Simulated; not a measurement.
# La4S4, a composed functional: a self-consistent calculation at fixed positions

Program: an electronic-structure code (development build), plane waves with its own PAW datasets. The cell is a known structure type with other elements put in, then strained and with its atoms displaced. It was generated, and needn't be a real material.

## Input

Lengths are in Å, energies in eV and positions fractional. Keys for the starting density, mixing and convergence are left out.

```yaml
crystal:
  lattice:
    - [-3.945511, 3.843302, 3.457482]
    - [3.929564, -3.907501, 3.512729]
    - [4.012516, 3.974506, -3.530989]
  atoms:
    - { symbol: La, position: [0.785012, 0.252668, 0.510286] }
    - { symbol: La, position: [0.259156, 0.75636, 0.529304] }
    - { symbol: La, position: [0.299632, 0.280274, 0.012577] }
    - { symbol: La, position: [0.726014, 0.738401, 0.985609] }
    - { symbol: S, position: [0.670125, 0.162562, 0.837038] }
    - { symbol: S, position: [0.201139, 0.326426, 0.509007] }
    - { symbol: S, position: [0.314279, 0.804063, 0.143193] }
    - { symbol: S, position: [0.800346, 0.650286, 0.464189] }
kpoints:
  mp_grid: { grid: [4, 4, 3], shift: [0.5, 0.5, 0.0] }
magnetization:
  spin_polarized: false
scf:
  occupations: { method: fermi_dirac, width: 0.0178 }
  lower_state_search: "off"
hamiltonian:
  pseudopotentials: { kind: paw }
  xc: { exchange: pbe, correlation: pbe }
basis:
  ecutwfc: 420
```

## Result

- Free energy: -28619.0586 eV per cell, -3577.3823 eV per atom (its zero depends on the PAW datasets)
- Energy extrapolated to zero smearing: -28619.0538 eV per cell
- Valence electrons: 68
- k-points at the start of the run: 24
- Spin: not polarised

Electrons near each atom are the smooth valence density's integral over a sphere (radii in Å: La 1.40, S 1.32). The spheres may overlap, only waves up to 11 Å⁻¹ are summed, and the values aren't ionic charges.

| Atom | Electrons |
|---|---|
| La 1 | 8.47 |
| La 2 | 8.54 |
| La 3 | 8.23 |
| La 4 | 8.23 |
| S 5 | 5.51 |
| S 6 | 5.47 |
| S 7 | 5.32 |
| S 8 | 5.43 |

Long-wave Fourier components of the smooth valence density, as its integral over the cell times exp(-iG·r), in electrons:

| h k l | d, Å | Re | Im |
|---|---|---|---|
| 0 0 1 | 5.618 | -4.06 | 1.57 |
| 1 -1 0 | 5.524 | -3.42 | 1.45 |
| 0 1 -1 | 5.250 | -0.86 | -0.13 |
| 1 0 -1 | 5.249 | -3.87 | 0.54 |
| 0 1 0 | 5.227 | -2.76 | 0.18 |
| 1 0 0 | 5.154 | -3.47 | -0.12 |
| 1 -1 -1 | 3.971 | 15.2 | 1.05 |
| 1 -1 1 | 3.908 | 12.9 | -2.96 |
| 1 1 -1 | 3.485 | -6.03 | 2.33 |
| 1 0 -2 | 3.189 | 10.5 | -0.82 |
| 0 1 -2 | 3.173 | -8.12 | 0.04 |
| 0 1 1 | 3.158 | 6.96 | 1.77 |
| 1 -2 0 | 3.145 | -9.38 | 1.30 |
| 1 -2 1 | 3.134 | 9.33 | -0.78 |

This state isn't known to be the ground state.
